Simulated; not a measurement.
# EuPt, PBE +U: a self-consistent calculation at fixed positions

Program: an electronic-structure code (development build), plane waves with its own PAW datasets. The cell is a known structure type with other elements put in, then strained and with its atoms displaced. It was generated, and needn't be a real material.

## Input

Lengths are in Å, energies in eV and positions fractional. Keys for the starting density, mixing and convergence are left out.

```yaml
crystal:
  lattice:
    - [-0.014658, 2.786402, 2.727594]
    - [2.643027, 0.117669, 2.595267]
    - [2.73986, 2.750908, 0.020837]
  atoms:
    - { symbol: Eu, position: [0.009969, 0.001321, 0.956377], spin: 7.0 }
    - { symbol: Pt, position: [0.50614, 0.500139, 0.493944] }
kpoints:
  mp_grid: { grid: [6, 6, 6], shift: [0.0, 0.5, 0.5] }
magnetization:
  spin_polarized: true
scf:
  occupations: { method: fermi_dirac }
hamiltonian:
  pseudopotentials: { kind: paw }
  xc: pbe
  hubbard:
    sites: [{ species: Eu, l: f, u_eff: 2.41 }]
    projectors: all-electron-ortho-atomic
basis:
  ecutwfc: 420
```

## Result

- Free energy: -21289.4082 eV per cell, -10644.7041 eV per atom (its zero depends on the PAW datasets)
- Energy extrapolated to zero smearing: -21289.3815 eV per cell
- Valence electrons: 35
- k-points at the start of the run: 108
- Spin: collinear
- Total spin moment of the cell: about 6.8 μB

Electrons near each atom are the smooth valence density's integral over a sphere (radii in Å: Eu 1.40, Pt 1.40). The spheres may overlap, only waves up to 11 Å⁻¹ are summed, and the values aren't ionic charges. The spin moments are the program's own, from other spheres that don't overlap.

| Atom | Electrons | Spin moment, μB |
|---|---|---|
| Eu 1 | 15.33 | 6.52 |
| Pt 2 | 17.36 | -0.07 |

Eigenvalues of the Hubbard occupation matrices (spin up; spin down):

- Eu 1 4f: 0.91 0.93 0.93 0.98 0.98 0.98 1.00; 0.00 0.01 0.01 0.01 0.01 0.01 0.01

Long-wave Fourier components of the smooth valence density, as its integral over the cell times exp(-iG·r), in electrons:

| h k l | d, Å | Re | Im |
|---|---|---|---|
| 1 0 0 | 3.172 | -1.28 | -0.20 |
| 1 1 1 | 3.146 | -1.46 | 2.07 |
| 0 0 1 | 3.114 | -1.60 | 2.30 |
| 0 1 0 | 2.968 | -1.14 | -0.07 |
| 1 0 1 | 2.705 | 18.5 | 1.84 |
| 0 1 1 | 2.696 | 18.3 | 2.66 |
| 1 1 0 | 2.646 | 18.2 | -0.99 |
| 2 1 1 | 1.949 | 11.7 | 0.55 |
| 1 1 2 | 1.941 | 11.1 | 2.80 |
| 1 0 -1 | 1.930 | 11.2 | -2.30 |
| 1 -1 0 | 1.880 | 11.0 | -0.50 |
| 1 2 1 | 1.849 | 10.6 | 0.98 |
| 0 1 -1 | 1.839 | 10.4 | -1.63 |
| 2 1 2 | 1.663 | -0.52 | 1.69 |

This state isn't known to be the ground state.
